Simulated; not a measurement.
# Li3GdBi2, r2SCAN +U: a self-consistent calculation at fixed positions

Program: an electronic-structure code (development build), plane waves with its own PAW datasets. The cell is a known structure type with other elements put in, then strained and with its atoms displaced. It was generated, and needn't be a real material.

## Input

Lengths are in Å, energies in eV and positions fractional. Keys for the starting density, mixing and convergence are left out.

```yaml
crystal:
  lattice:
    - [4.737786, -0.017241, 0.017121]
    - [-2.383824, 4.106848, 0.010063]
    - [0.027473, 0.034506, 7.611561]
  symmetry: { detect: false, time_reversal: true }
  atoms:
    - { symbol: Li, position: [0.37592, 0.749761, 0.6821] }
    - { symbol: Li, position: [0.663636, 0.357733, 0.334233] }
    - { symbol: Li, position: [0.990419, 0.032473, 0.495365] }
    - { symbol: Gd, position: [0.990527, 0.984079, 0.971704] }
    - { symbol: Bi, position: [0.332708, 0.70736, 0.254502] }
    - { symbol: Bi, position: [0.585785, 0.381375, 0.749785] }
kpoints:
  mp_grid: { grid: [5, 5, 3], shift: [0.0, 0.5, 0.0] }
magnetization:
  spin_polarized: false
scf:
  occupations: { method: gaussian, width: 0.0118 }
hamiltonian:
  pseudopotentials: { kind: paw }
  xc: r2scan
  hubbard:
    projectors: all-electron-ortho-atomic
    sites: [{ species: Gd, l: f, u_eff: 6.25 }]
basis:
  ecutwfc: 500
```

## Result

- Free energy: -34778.8814 eV per cell, -5796.4802 eV per atom (its zero depends on the PAW datasets)
- Energy extrapolated to zero smearing: -34778.8811 eV per cell
- Valence electrons: 57
- k-points at the start of the run: 38
- Spin: not polarised

Electrons near each atom are the smooth valence density's integral over a sphere (radii in Å: Li 1.40, Gd 1.40, Bi 1.40). The spheres may overlap, only waves up to 11 Å⁻¹ are summed, and the values aren't ionic charges.

| Atom | Electrons |
|---|---|
| Li 1 | 2.82 |
| Li 2 | 2.67 |
| Li 3 | 2.44 |
| Gd 4 | 15.92 |
| Bi 5 | 12.96 |
| Bi 6 | 13.09 |

Eigenvalues of the Hubbard occupation matrices (for one spin):

- Gd 4 4f: 0.00 0.00 0.00 0.97 0.98 0.98 0.99

Long-wave Fourier components of the smooth valence density, as its integral over the cell times exp(-iG·r), in electrons:

| h k l | d, Å | Re | Im |
|---|---|---|---|
| 0 0 1 | 7.611 | 10.4 | 2.92 |
| 1 -1 0 | 4.115 | 8.50 | -3.13 |
| 0 1 0 | 4.098 | 3.29 | 4.34 |
| 1 0 0 | 4.089 | -1.67 | -2.46 |
| 0 0 2 | 3.806 | -8.46 | 5.28 |
| 1 -1 1 | 3.622 | 24.2 | 10.0 |
| 0 1 1 | 3.622 | 22.9 | 0.01 |
| 1 0 1 | 3.618 | 0.79 | -1.24 |
| 1 -1 -1 | 3.617 | -1.83 | -11.6 |
| 0 1 -1 | 3.595 | -1.45 | 2.59 |
| 1 0 -1 | 3.586 | 21.5 | 2.32 |
| 0 1 2 | 2.801 | 20.7 | 0.55 |
| 1 0 2 | 2.801 | 20.1 | 6.85 |
| 1 -1 2 | 2.796 | 17.4 | 5.65 |

This state isn't known to be the ground state.
